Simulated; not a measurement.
# Se4Tl2Fe2, r2SCAN: a self-consistent calculation at fixed positions

Program: an electronic-structure code (development build), plane waves with its own PAW datasets. The cell is disordered. It was generated, and needn't be a real material.

## Input

Lengths are in Å, energies in eV and positions fractional. Keys for the starting density, mixing and convergence are left out.

```yaml
crystal:
  lattice:
    - [5.442405, -1.395444, 0.31973]
    - [0.286214, 5.883465, 0.412902]
    - [-0.587968, -1.101644, 6.966922]
  atoms:
    - { symbol: Se, position: [0.969144, 0.023092, 0.706672] }
    - { symbol: Se, position: [0.557656, 0.059932, 0.348205] }
    - { symbol: Tl, position: [0.627412, 0.59021, 0.48882] }
    - { symbol: Tl, position: [0.083049, 0.353825, 0.336005] }
    - { symbol: Fe, position: [0.127589, 0.543456, 0.805581] }
    - { symbol: Fe, position: [0.05559, 0.835913, 0.202821] }
    - { symbol: Se, position: [0.649579, 0.676753, 0.928252] }
    - { symbol: Se, position: [0.502468, 0.186835, 0.76726] }
kpoints:
  mp_grid: { grid: [3, 3, 3], shift: [0.5, 0.0, 0.0] }
magnetization:
  spin_polarized: false
scf:
  occupations: { method: fermi_dirac }
  lower_state_search: "off"
hamiltonian:
  pseudopotentials: { kind: paw }
  xc: r2scan
basis:
  ecutwfc: 500
```

## Result

- Free energy: -53791.1024 eV per cell, -6723.8878 eV per atom (its zero depends on the PAW datasets)
- Energy extrapolated to zero smearing: -53790.8822 eV per cell
- Valence electrons: 122
- k-points at the start of the run: 14
- Spin: not polarised

Electrons near each atom are the smooth valence density's integral over a sphere (radii in Å: Se 1.40, Tl 1.40, Fe 1.40). The spheres may overlap, only waves up to 11 Å⁻¹ are summed, and the values aren't ionic charges.

| Atom | Electrons |
|---|---|
| Se 1 | 14.70 |
| Se 2 | 14.76 |
| Tl 3 | 11.23 |
| Tl 4 | 11.17 |
| Fe 5 | 14.81 |
| Fe 6 | 14.84 |
| Se 7 | 14.71 |
| Se 8 | 14.63 |

Long-wave Fourier components of the smooth valence density, as the integral over the cell of the density times exp(-iG·r), in electrons:

| h k l | d, Å | Re | Im |
|---|---|---|---|
| 0 0 1 | 7.049 | -5.33 | 12.4 |
| 0 1 0 | 5.767 | 4.62 | 5.77 |
| 1 0 0 | 5.518 | 3.25 | 6.50 |
| 0 1 -1 | 4.673 | -13.3 | 24.5 |
| 1 -1 0 | 4.445 | 5.80 | -4.92 |
| 1 0 -1 | 4.353 | 6.75 | 0.96 |
| 1 0 1 | 4.338 | 2.14 | -6.37 |
| 0 1 1 | 4.280 | -0.52 | 7.62 |
| 1 -1 1 | 3.877 | -1.01 | 5.42 |
| 1 -1 -1 | 3.653 | 8.32 | -13.4 |
| 1 1 0 | 3.646 | -9.15 | 16.8 |
| 0 0 2 | 3.525 | -33.7 | 26.2 |
| 1 1 -1 | 3.319 | 5.44 | -1.07 |
| 1 1 1 | 3.164 | -6.45 | 4.82 |

This state isn't known to be the ground state. Spin polarisation was switched off, and a magnetic state may lie much lower.
